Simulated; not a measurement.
# Y4As8Cu4Sn, a composed functional: a self-consistent calculation at fixed positions

Program: an electronic-structure code (development build), plane waves with its own PAW datasets. The cell is a crystal's, with a point defect. It was generated, and needn't be a real material.

## Input

Lengths are in Å, energies in eV and positions fractional. Keys for the starting density, mixing and convergence are left out.

```yaml
crystal:
  lattice:
    - [7.919371, -0.027212, 0.008269]
    - [-0.013606, 3.950048, -0.00354]
    - [0.010507, -0.008996, 10.085093]
  atoms:
    - { symbol: "Y", position: [0.116257, 0.236043, 0.239469] }
    - { symbol: "Y", position: [0.633353, 0.233858, 0.250819] }
    - { symbol: "Y", position: [0.363496, 0.781883, 0.799402] }
    - { symbol: "Y", position: [0.890637, 0.734687, 0.770597] }
    - { symbol: As, position: [0.407562, 0.190365, 0.985338] }
    - { symbol: As, position: [0.875335, 0.249101, 0.014746] }
    - { symbol: As, position: [0.117599, 0.797496, 0.019018] }
    - { symbol: As, position: [0.632183, 0.776171, 0.017751] }
    - { symbol: As, position: [0.379248, 0.756441, 0.316991] }
    - { symbol: As, position: [0.857098, 0.765219, 0.350013] }
    - { symbol: As, position: [0.128197, 0.29201, 0.646442] }
    - { symbol: As, position: [0.648403, 0.289579, 0.656453] }
    - { symbol: Cu, position: [0.359097, 0.289589, 0.510122] }
    - { symbol: Cu, position: [0.862162, 0.201735, 0.498957] }
    - { symbol: Cu, position: [0.1182, 0.734086, 0.488633] }
    - { symbol: Cu, position: [0.62945, 0.759205, 0.517356] }
    - { symbol: Sn, position: [0.374375, 0.580812, 0.105178] }
kpoints:
  mp_grid: { grid: [3, 5, 2], shift: [0.0, 0.0, 0.5] }
magnetization:
  spin_polarized: false
scf:
  occupations: { method: gaussian, width: 0.0248 }
  lower_state_search: "off"
hamiltonian:
  pseudopotentials: { kind: paw }
  xc: { exchange: r2scan, correlation: pbe }
basis:
  ecutwfc: 500
```

## Result

- Free energy: -86912.9394 eV per cell, -5112.5258 eV per atom (its zero depends on the PAW datasets)
- Energy extrapolated to zero smearing: -86912.9386 eV per cell
- Valence electrons: 254
- k-points at the start of the run: 15
- Spin: not polarised

Electrons near each atom are the smooth valence density's integral over a sphere (radii in Å: Y 1.40, As 1.40, Cu 1.40, Sn 1.40). The spheres may overlap, only waves up to 11 Å⁻¹ are summed, and the values aren't ionic charges.

| Atom | Electrons |
|---|---|
| Y 1 | 8.96 |
| Y 2 | 8.98 |
| Y 3 | 8.92 |
| Y 4 | 8.77 |
| As 5 | 15.23 |
| As 6 | 14.11 |
| As 7 | 14.41 |
| As 8 | 14.44 |
| As 9 | 14.60 |
| As 10 | 14.46 |
| As 11 | 14.37 |
| As 12 | 14.34 |
| Cu 13 | 18.50 |
| Cu 14 | 18.80 |
| Cu 15 | 18.59 |
| Cu 16 | 18.66 |
| Sn 17 | 13.69 |

Long-wave Fourier components of the smooth valence density, as its integral over the cell times exp(-iG·r), in electrons:

| h k l | d, Å | Re | Im |
|---|---|---|---|
| 0 0 1 | 10.085 | -32.2 | -11.5 |
| 1 0 0 | 7.919 | -6.81 | -3.13 |
| 1 0 1 | 6.235 | -15.9 | -5.24 |
| 1 0 -1 | 6.222 | -6.69 | -12.2 |
| 0 0 2 | 5.043 | 69.4 | -16.7 |
| 1 0 2 | 4.258 | -2.06 | 7.97 |
| 1 0 -2 | 4.250 | 3.52 | -4.04 |
| 2 0 0 | 3.960 | -6.24 | 8.58 |
| 0 1 0 | 3.950 | -1.19 | 6.54 |
| 2 0 1 | 3.688 | 28.6 | 9.99 |
| 2 0 -1 | 3.683 | -2.57 | 12.4 |
| 0 1 -1 | 3.680 | -12.6 | 8.38 |
| 0 1 1 | 3.676 | 23.6 | 4.61 |
| 1 -1 0 | 3.544 | 1.56 | 13.3 |

This state isn't known to be the ground state.
